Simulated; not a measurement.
# Au2Sn2, PBE: a self-consistent calculation at fixed positions

Program: an electronic-structure code (development build), plane waves with its own PAW datasets. The cell is strained, with displaced atoms. It was generated, and needn't be a real material.

## Input

Lengths are in Å, energies in eV and positions fractional. Keys for the starting density, mixing and convergence are left out.

```yaml
crystal:
  lattice:
    - [4.448288, 0.108006, -0.006513]
    - [-2.130608, 3.744051, -0.122762]
    - [-0.00832, -0.185906, 5.582443]
  atoms:
    - { symbol: Au, position: [0.092055, 0.047547, 0.968158] }
    - { symbol: Au, position: [0.987255, 0.990712, 0.499985] }
    - { symbol: Sn, position: [0.343945, 0.658997, 0.310117] }
    - { symbol: Sn, position: [0.653911, 0.323926, 0.709761] }
kpoints:
  mp_grid: { grid: [5, 5, 3], shift: [0.5, 0.5, 0.5] }
magnetization:
  spin_polarized: false
scf:
  occupations: { method: fermi_dirac }
  lower_state_search: "off"
hamiltonian:
  pseudopotentials: { kind: paw }
  xc: pbe
basis:
  ecutwfc: 420
```

## Result

- Free energy: -38347.1952 eV per cell, -9586.7988 eV per atom (its zero depends on the PAW datasets)
- Energy extrapolated to zero smearing: -38347.1594 eV per cell
- Valence electrons: 66
- k-points at the start of the run: 38
- Spin: not polarised

Electrons near each atom are the smooth valence density's integral over a sphere (radii in Å: Au 1.40, Sn 1.40). The spheres may overlap, only waves up to 11 Å⁻¹ are summed, and the values aren't ionic charges.

| Atom | Electrons |
|---|---|
| Au 1 | 17.86 |
| Au 2 | 18.06 |
| Sn 3 | 12.21 |
| Sn 4 | 12.26 |

Long-wave Fourier components of the smooth valence density, as its integral over the cell times exp(-iG·r), in electrons:

| h k l | d, Å | Re | Im |
|---|---|---|---|
| 0 0 1 | 5.573 | -7.46 | 3.69 |
| 1 0 0 | 3.918 | 14.9 | -6.68 |
| 0 1 0 | 3.788 | 17.5 | -3.81 |
| 1 -1 0 | 3.754 | 18.6 | -3.13 |
| 1 0 -1 | 3.259 | 13.0 | -8.69 |
| 0 1 -1 | 3.234 | -13.0 | -8.05 |
| 1 -1 1 | 3.162 | 16.6 | -3.09 |
| 1 0 1 | 3.154 | -11.1 | -4.94 |
| 1 -1 -1 | 3.068 | -13.2 | -5.97 |
| 0 1 1 | 3.041 | 16.0 | -2.02 |
| 0 0 2 | 2.787 | 8.82 | 5.82 |
| 0 1 -2 | 2.319 | 26.8 | -3.14 |
| 1 0 -2 | 2.309 | 13.1 | -6.61 |
| 1 -1 2 | 2.273 | 14.9 | 1.61 |

This state isn't known to be the ground state.
